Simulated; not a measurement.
# Ag2AsKP4, PBE: a self-consistent calculation at fixed positions

Program: an electronic-structure code (development build), plane waves with its own PAW datasets. The cell is a known structure type with other elements put in, at an estimated volume. It was generated, and needn't be a real material.

## Input

Lengths are in Å, energies in eV and positions fractional. Keys for the starting density, mixing and convergence are left out.

```yaml
crystal:
  lattice:
    - [-3.297316, 3.297316, 3.955461]
    - [3.297316, -3.297316, 3.955461]
    - [3.297316, 3.297316, -3.955461]
  atoms:
    - { symbol: Ag, position: [0.25, 0.75, 0.5] }
    - { symbol: Ag, position: [0.75, 0.25, 0.5] }
    - { symbol: As, position: [0.0, 0.0, 0.0] }
    - { symbol: K, position: [0.5, 0.5, 0.0] }
    - { symbol: P, position: [0.0315, 0.6965, 0.0] }
    - { symbol: P, position: [0.3035, 0.3035, 0.335] }
    - { symbol: P, position: [0.6965, 0.0315, 0.0] }
    - { symbol: P, position: [0.9685, 0.9685, 0.665] }
kpoints:
  mp_grid: { grid: [4, 4, 4], shift: [0.5, 0.5, 0.5] }
magnetization:
  spin_polarized: false
scf:
  occupations: { method: fermi_dirac }
  lower_state_search: "off"
hamiltonian:
  pseudopotentials: { kind: paw }
  xc: pbe
basis:
  ecutwfc: 420
```

## Result

- Free energy: -24589.5083 eV per cell, -3073.6885 eV per atom (its zero depends on the PAW datasets)
- Energy extrapolated to zero smearing: -24589.4194 eV per cell
- Valence electrons: 82
- k-points at the start of the run: 11
- Spin: not polarised

Electrons near each atom are the smooth valence density's integral over a sphere (radii in Å: Ag 1.40, As 1.40, K 1.40, P 1.39). The spheres may overlap, only waves up to 11 Å⁻¹ are summed, and the values aren't ionic charges.

| Atom | Electrons |
|---|---|
| Ag 1 | 18.01 |
| Ag 2 | 18.01 |
| As 3 | 16.33 |
| K 4 | 7.87 |
| P 5 | 5.05 |
| P 6 | 5.05 |
| P 7 | 5.05 |
| P 8 | 5.05 |

Long-wave Fourier components of the smooth valence density, as its integral over the cell times exp(-iG·r), in electrons:

| h k l | d, Å | Re | Im |
|---|---|---|---|
| 0 1 0 | 5.065 | 10.2 | 0.00 |
| 0 1 -1 | 5.065 | 10.2 | 0.00 |
| 1 0 0 | 5.065 | 10.2 | 0.00 |
| 1 0 -1 | 5.065 | 10.2 | 0.00 |
| 0 0 1 | 4.663 | -9.23 | 0.00 |
| 1 -1 0 | 4.663 | -9.23 | 0.00 |
| 1 1 -1 | 3.955 | -13.3 | 0.00 |
| 1 -1 1 | 3.297 | 38.6 | 0.00 |
| 1 -1 -1 | 3.297 | 38.6 | 0.00 |
| 0 2 -1 | 3.016 | 40.2 | -5.39 |
| 1 1 0 | 3.016 | 40.2 | 5.39 |
| 1 1 -2 | 3.016 | 40.2 | 5.39 |
| 2 0 -1 | 3.016 | 40.2 | -5.39 |
| 0 1 1 | 2.763 | 3.92 | 3.31 |

This state isn't known to be the ground state.
